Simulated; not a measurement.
# Ca2In4P4, PBE: a self-consistent calculation at fixed positions

Program: an electronic-structure code (development build), plane waves with its own PAW datasets. The cell is strained, with displaced atoms. It was generated, and needn't be a real material.

## Input

Lengths are in Å, energies in eV and positions fractional. Keys for the starting density, mixing and convergence are left out.

```yaml
crystal:
  lattice:
    - [2.020237, 3.436087, 0.012915]
    - [-1.978041, 3.411726, 0.044663]
    - [-0.137409, 0.143881, 17.346619]
  atoms:
    - { symbol: Ca, position: [0.017571, 0.969341, 0.498152] }
    - { symbol: Ca, position: [0.998694, 0.982712, 0.001828] }
    - { symbol: In, position: [0.656167, 0.667775, 0.329739] }
    - { symbol: In, position: [0.337447, 0.336501, 0.82706] }
    - { symbol: In, position: [0.676411, 0.668984, 0.172965] }
    - { symbol: In, position: [0.341643, 0.328071, 0.667058] }
    - { symbol: P, position: [0.334827, 0.328159, 0.393223] }
    - { symbol: P, position: [0.664879, 0.660684, 0.894646] }
    - { symbol: P, position: [0.334956, 0.33958, 0.099936] }
    - { symbol: P, position: [0.682385, 0.667961, 0.60487] }
kpoints:
  mp_grid: { grid: [5, 5, 1], shift: [0.5, 0.0, 0.0] }
magnetization:
  spin_polarized: false
scf:
  occupations: { method: fermi_dirac }
  lower_state_search: "off"
hamiltonian:
  pseudopotentials: { kind: paw }
  xc: pbe
basis:
  ecutwfc: 420
```

## Result

- Free energy: -29053.5926 eV per cell, -2905.3593 eV per atom (its zero depends on the PAW datasets)
- Energy extrapolated to zero smearing: -29053.5909 eV per cell
- Valence electrons: 92
- k-points at the start of the run: 13
- Spin: not polarised

Electrons near each atom are the smooth valence density's integral over a sphere (radii in Å: Ca 1.40, In 1.40, P 1.39). The spheres may overlap, only waves up to 11 Å⁻¹ are summed, and the values aren't ionic charges.

| Atom | Electrons |
|---|---|
| Ca 1 | 8.48 |
| Ca 2 | 8.50 |
| In 3 | 11.60 |
| In 4 | 11.55 |
| In 5 | 11.52 |
| In 6 | 11.60 |
| P 7 | 4.66 |
| P 8 | 4.61 |
| P 9 | 4.60 |
| P 10 | 4.66 |

Long-wave Fourier components of the smooth valence density, as the integral over the cell of the density times exp(-iG·r), in electrons:

| h k l | d, Å | Re | Im |
|---|---|---|---|
| 0 0 1 | 17.343 | -0.47 | -0.25 |
| 0 0 2 | 8.672 | -3.34 | -0.14 |
| 0 0 3 | 5.781 | 0.54 | 0.01 |
| 0 0 4 | 4.336 | -12.1 | -0.85 |
| 1 0 0 | 3.471 | -9.88 | -0.22 |
| 0 0 5 | 3.469 | 1.74 | -1.45 |
| 0 1 0 | 3.434 | -9.27 | 1.89 |
| 1 1 0 | 3.423 | -9.01 | 1.73 |
| 1 0 -1 | 3.407 | -19.6 | 1.35 |
| 1 0 1 | 3.400 | 20.7 | 0.42 |
| 0 1 1 | 3.383 | 20.5 | -0.51 |
| 1 1 1 | 3.369 | -20.4 | 0.65 |
| 0 1 -1 | 3.354 | -20.6 | -0.10 |
| 1 1 -1 | 3.348 | 20.7 | 0.07 |

This state isn't known to be the ground state.
